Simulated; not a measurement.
# Pb2V6, PBE: a self-consistent calculation at fixed positions

Program: an electronic-structure code (development build), plane waves with its own PAW datasets. The cell is strained, with displaced atoms. It was generated, and needn't be a real material.

## Input

Lengths are in Å, energies in eV and positions fractional. Keys for the starting density, mixing and convergence are left out.

```yaml
crystal:
  lattice:
    - [4.977619, -0.07948, 0.002751]
    - [-0.07948, 4.809262, 0.0368]
    - [0.002751, 0.0368, 4.91628]
  atoms:
    - { symbol: Pb, position: [0.981107, 0.032133, 0.007096] }
    - { symbol: Pb, position: [0.5178, 0.456669, 0.501086] }
    - { symbol: V, position: [0.239915, 0.980352, 0.519752] }
    - { symbol: V, position: [0.497584, 0.739794, 0.026042] }
    - { symbol: V, position: [0.704905, 0.998275, 0.518229] }
    - { symbol: V, position: [0.476432, 0.22702, 0.019107] }
    - { symbol: V, position: [0.995846, 0.485919, 0.739984] }
    - { symbol: V, position: [0.973061, 0.522574, 0.232358] }
kpoints:
  mp_grid: { grid: [4, 4, 4], shift: [0.5, 0.5, 0.0] }
magnetization:
  spin_polarized: false
scf:
  occupations: { method: fermi_dirac }
  lower_state_search: "off"
hamiltonian:
  pseudopotentials: { kind: paw }
  xc: pbe
basis:
  ecutwfc: 420
```

## Result

- Free energy: -41283.7428 eV per cell, -5160.4678 eV per atom (its zero depends on the PAW datasets)
- Energy extrapolated to zero smearing: -41283.5833 eV per cell
- Valence electrons: 106
- k-points at the start of the run: 32
- Spin: not polarised

Electrons near each atom are the smooth valence density's integral over a sphere (radii in Å: Pb 1.40, V 1.40). The spheres may overlap, only waves up to 11 Å⁻¹ are summed, and the values aren't ionic charges.

| Atom | Electrons |
|---|---|
| Pb 1 | 12.66 |
| Pb 2 | 12.71 |
| V 3 | 12.46 |
| V 4 | 12.46 |
| V 5 | 12.61 |
| V 6 | 12.60 |
| V 7 | 12.49 |
| V 8 | 12.50 |

Long-wave Fourier components of the smooth valence density, as the integral over the cell of the density times exp(-iG·r), in electrons:

| h k l | d, Å | Re | Im |
|---|---|---|---|
| 1 0 0 | 4.976 | -2.42 | 2.45 |
| 0 0 1 | 4.916 | 0.43 | -0.85 |
| 0 1 0 | 4.807 | 1.12 | -2.92 |
| 1 -1 0 | 3.515 | -4.49 | -3.15 |
| 1 0 1 | 3.500 | 2.68 | 1.18 |
| 1 0 -1 | 3.494 | 0.06 | -3.09 |
| 0 1 1 | 3.463 | 1.02 | 1.18 |
| 0 1 -1 | 3.411 | -3.68 | -2.04 |
| 1 1 0 | 3.402 | -4.36 | -1.23 |
| 1 -1 -1 | 2.873 | 5.33 | 5.92 |
| 1 -1 1 | 2.846 | 0.50 | 3.76 |
| 1 1 1 | 2.813 | -0.77 | -1.90 |
| 1 1 -1 | 2.782 | -1.53 | -1.58 |
| 2 0 0 | 2.488 | 26.5 | 0.42 |

This state isn't known to be the ground state.
